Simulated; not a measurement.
# BeTe2, a composed functional: a self-consistent calculation at fixed positions

Program: an electronic-structure code (development build), plane waves with its own PAW datasets. The cell is a crystal's, with a point defect. It was generated, and needn't be a real material.

## Input

Lengths are in Å, energies in eV and positions fractional. Keys for the starting density, mixing and convergence are left out.

```yaml
crystal:
  lattice:
    - [-2.755297, -0.000895, 2.754946]
    - [2.76573, -0.000631, 2.765379]
    - [0.000263, 5.513734, -0.001526]
  atoms:
    - { symbol: Be, position: [0.494611, 0.462648, 0.544184] }
    - { symbol: Te, position: [0.993255, 0.488343, 0.236199] }
    - { symbol: Te, position: [0.488911, 0.996578, 0.783736] }
kpoints:
  mp_grid: { grid: [5, 5, 3], shift: [0.5, 0.5, 0.5] }
magnetization:
  spin_polarized: false
scf:
  occupations: { method: fermi_dirac, width: 0.0244 }
  lower_state_search: "off"
hamiltonian:
  pseudopotentials: { kind: paw }
  xc: { exchange: r2scan, correlation: pbesol }
basis:
  ecutwfc: 500
```

## Result

- Free energy: -14102.1025 eV per cell, -4700.7008 eV per atom (its zero depends on the PAW datasets)
- Energy extrapolated to zero smearing: -14102.0994 eV per cell
- Valence electrons: 34
- k-points at the start of the run: 38
- Spin: not polarised

Electrons near each atom are the smooth valence density's integral over a sphere (radii in Å: Be 1.31, Te 1.40). The spheres may overlap, only waves up to 11 Å⁻¹ are summed, and the values aren't ionic charges.

| Atom | Electrons |
|---|---|
| Be 1 | 1.88 |
| Te 2 | 13.96 |
| Te 3 | 14.10 |

Long-wave Fourier components of the smooth valence density, as its integral over the cell times exp(-iG·r), in electrons:

| h k l | d, Å | Re | Im |
|---|---|---|---|
| 0 0 1 | 5.514 | 2.65 | 0.12 |
| 0 1 0 | 3.911 | -0.84 | -0.81 |
| 1 0 0 | 3.896 | -0.94 | -0.34 |
| 0 1 -1 | 3.191 | 2.67 | -19.1 |
| 0 1 1 | 3.189 | 0.92 | 19.4 |
| 1 0 -1 | 3.183 | -1.71 | 19.4 |
| 1 0 1 | 3.181 | 0.47 | -19.6 |
| 1 -1 0 | 2.760 | -17.0 | -0.25 |
| 1 1 0 | 2.760 | -16.9 | -1.67 |
| 0 0 2 | 2.757 | -16.0 | 1.83 |
| 1 1 -1 | 2.469 | -2.28 | -0.48 |
| 1 -1 -1 | 2.469 | -3.16 | -0.21 |
| 1 -1 1 | 2.468 | -1.90 | 0.21 |
| 1 1 1 | 2.468 | -2.75 | -0.12 |

This state isn't known to be the ground state.
